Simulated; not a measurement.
# NbO6Ba2Dy, PBE +U: a self-consistent calculation at fixed positions

Program: an electronic-structure code (development build), plane waves with its own PAW datasets. The cell is a known structure type with other elements put in, at an estimated volume. It was generated, and needn't be a real material. It carries a charge of +2 e.

## Input

Lengths are in Å, energies in eV and positions fractional. Keys for the starting density, mixing and convergence are left out.

```yaml
crystal:
  lattice:
    - [0.0, 5.96120783, 0.0]
    - [5.96120783, 0.0, 0.0]
    - [2.98060391, 2.98060391, -4.22451961]
  atoms:
    - { symbol: Nb, position: [0.5, 0.5, 0.0], spin: 1.0 }
    - { symbol: O, position: [0.292, 0.242, 0.0] }
    - { symbol: O, position: [0.242, 0.708, 0.0] }
    - { symbol: O, position: [0.708, 0.758, 0.0] }
    - { symbol: O, position: [0.758, 0.292, 0.0] }
    - { symbol: Ba, position: [0.75, 0.25, 0.5] }
    - { symbol: Ba, position: [0.25, 0.75, 0.5] }
    - { symbol: O, position: [0.271, 0.271, 0.458] }
    - { symbol: O, position: [0.729, 0.729, 0.542] }
    - { symbol: Dy, position: [0.0, 0.0, 0.0], spin: -5.0 }
kpoints:
  mp_grid: { grid: [4, 4, 4], shift: [0.0, 0.0, 0.5] }
magnetization:
  spin_polarized: true
scf:
  occupations: { method: fermi_dirac }
hamiltonian:
  pseudopotentials: { kind: paw }
  xc: pbe
  hubbard:
    projectors: all-electron-ortho-atomic
    sites:
      - { species: Dy, l: f, u_eff: 2.54 }
      - { species: Nb, l: d, u_eff: 0.95 }
total_charge: 2
basis:
  ecutwfc: 420
```

## Result

- Free energy: -30495.4431 eV per cell, -3049.5443 eV per atom (its zero depends on the PAW datasets)
- Energy extrapolated to zero smearing: -30495.3501 eV per cell
- Valence electrons: 87
- k-points at the start of the run: 32 (the crystal's symmetry wasn't imposed)
- Spin: collinear
- Total spin moment of the cell: about -6.8 μB

Electrons near each atom are the smooth valence density's integral over a sphere (radii in Å: Nb 1.40, O 0.95, Ba 1.40, Dy 1.40). The spheres may overlap, only waves up to 11 Å⁻¹ are summed, and the values aren't ionic charges. The spin moments are the program's own, from other spheres that don't overlap.

| Atom | Electrons | Spin moment, μB |
|---|---|---|
| Nb 1 | 12.14 | 0.02 |
| O 2 | 5.62 | -0.25 |
| O 3 | 5.62 | -0.25 |
| O 4 | 5.62 | -0.25 |
| O 5 | 5.62 | -0.25 |
| Ba 6 | 7.29 | 0.00 |
| Ba 7 | 7.29 | 0.00 |
| O 8 | 5.64 | -0.23 |
| O 9 | 5.64 | -0.23 |
| Dy 10 | 17.72 | -5.18 |

Long-wave Fourier components of the smooth valence density, as the integral over the cell of the density times exp(-iG·r), in electrons:

| h k l | d, Å | Re | Im |
|---|---|---|---|
| 0 1 0 | 4.871 | 2.71 | 0.00 |
| 1 0 0 | 4.871 | 2.71 | 0.00 |
| 0 1 1 | 4.871 | 2.71 | 0.00 |
| 1 0 1 | 4.871 | 2.71 | 0.00 |
| 0 0 1 | 4.224 | 23.7 | 0.00 |
| 1 1 1 | 4.215 | 23.0 | 0.00 |
| 1 -1 0 | 4.215 | 23.0 | 0.00 |
| 1 1 0 | 2.984 | 16.9 | 0.00 |
| 1 -1 1 | 2.984 | 16.9 | 0.00 |
| 1 -1 -1 | 2.984 | 16.8 | 0.00 |
| 1 1 2 | 2.984 | 16.8 | 0.00 |
| 0 2 1 | 2.981 | 18.0 | 0.00 |
| 2 0 1 | 2.981 | 18.0 | 0.00 |
| 0 1 -1 | 2.546 | 6.89 | 0.00 |

This state isn't known to be the ground state. An open f shell has many self-consistent states, and a run often ends in a higher one.
